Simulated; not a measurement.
# Bi2Na4Cu2S2, r2SCAN: a self-consistent calculation at fixed positions

Program: an electronic-structure code (development build), plane waves with its own PAW datasets. The cell is a known structure type with other elements put in, at an estimated volume. It was generated, and needn't be a real material.

## Input

Lengths are in Å, energies in eV and positions fractional. Keys for the starting density, mixing and convergence are left out.

```yaml
crystal:
  lattice:
    - [3.806747, 0.0, 0.0]
    - [1.903373, -6.131653, 0.0]
    - [0.0, 0.0, -8.245553]
  atoms:
    - { symbol: Bi, position: [0.2997, 0.4006, 0.75] }
    - { symbol: Bi, position: [0.7003, 0.5994, 0.25] }
    - { symbol: Na, position: [0.35239, 0.29522, 0.43825] }
    - { symbol: Na, position: [0.64761, 0.70478, 0.93825] }
    - { symbol: Na, position: [0.64761, 0.70478, 0.56175] }
    - { symbol: Na, position: [0.35239, 0.29522, 0.06175] }
    - { symbol: Cu, position: [0.0, 0.0, 0.5], spin: 1.0 }
    - { symbol: Cu, position: [0.0, 0.0, 0.0], spin: 1.0 }
    - { symbol: S, position: [0.93727, 0.12546, 0.75] }
    - { symbol: S, position: [0.06273, 0.87454, 0.25] }
kpoints:
  mp_grid: { grid: [5, 3, 3], shift: [0.5, 0.5, 0.0] }
magnetization:
  spin_polarized: true
scf:
  occupations: { method: gaussian, width: 0.0204 }
hamiltonian:
  pseudopotentials: { kind: paw }
  xc: r2scan
basis:
  ecutwfc: 500
```

## Result

- Free energy: -45847.4106 eV per cell, -4584.7411 eV per atom (its zero depends on the PAW datasets)
- Energy extrapolated to zero smearing: -45847.4102 eV per cell
- Valence electrons: 116
- k-points at the start of the run: 16
- Spin: collinear, with every site's spin moment under 0.01 μB

Electrons near each atom are the smooth valence density's integral over a sphere (radii in Å: Bi 1.40, Na 1.40, Cu 1.40, S 1.32). The spheres may overlap, only waves up to 11 Å⁻¹ are summed, and the values aren't ionic charges.

| Atom | Electrons |
|---|---|
| Bi 1 | 13.15 |
| Bi 2 | 13.15 |
| Na 3 | 8.54 |
| Na 4 | 8.54 |
| Na 5 | 8.54 |
| Na 6 | 8.54 |
| Cu 7 | 18.75 |
| Cu 8 | 18.75 |
| S 9 | 5.56 |
| S 10 | 5.56 |

Long-wave Fourier components of the smooth valence density, as its integral over the cell times exp(-iG·r), in electrons:

| h k l | d, Å | Re | Im |
|---|---|---|---|
| 0 1 0 | 6.132 | 12.5 | 0.00 |
| 0 1 1 | 4.920 | 8.40 | 0.00 |
| 0 1 -1 | 4.920 | -8.40 | 0.00 |
| 0 0 2 | 4.123 | 25.2 | 0.00 |
| 1 0 0 | 3.636 | 14.8 | 0.00 |
| 1 1 0 | 3.636 | 14.8 | 0.00 |
| 0 1 2 | 3.421 | 35.2 | 0.00 |
| 0 1 -2 | 3.421 | 35.2 | 0.00 |
| 1 0 1 | 3.327 | 6.11 | 0.00 |
| 1 0 -1 | 3.327 | -6.11 | 0.00 |
| 1 1 1 | 3.327 | -6.10 | 0.00 |
| 1 1 -1 | 3.327 | 6.10 | 0.00 |
| 0 2 0 | 3.066 | 12.3 | 0.00 |
| 0 2 1 | 2.874 | -4.19 | 0.00 |

This state isn't known to be the ground state.
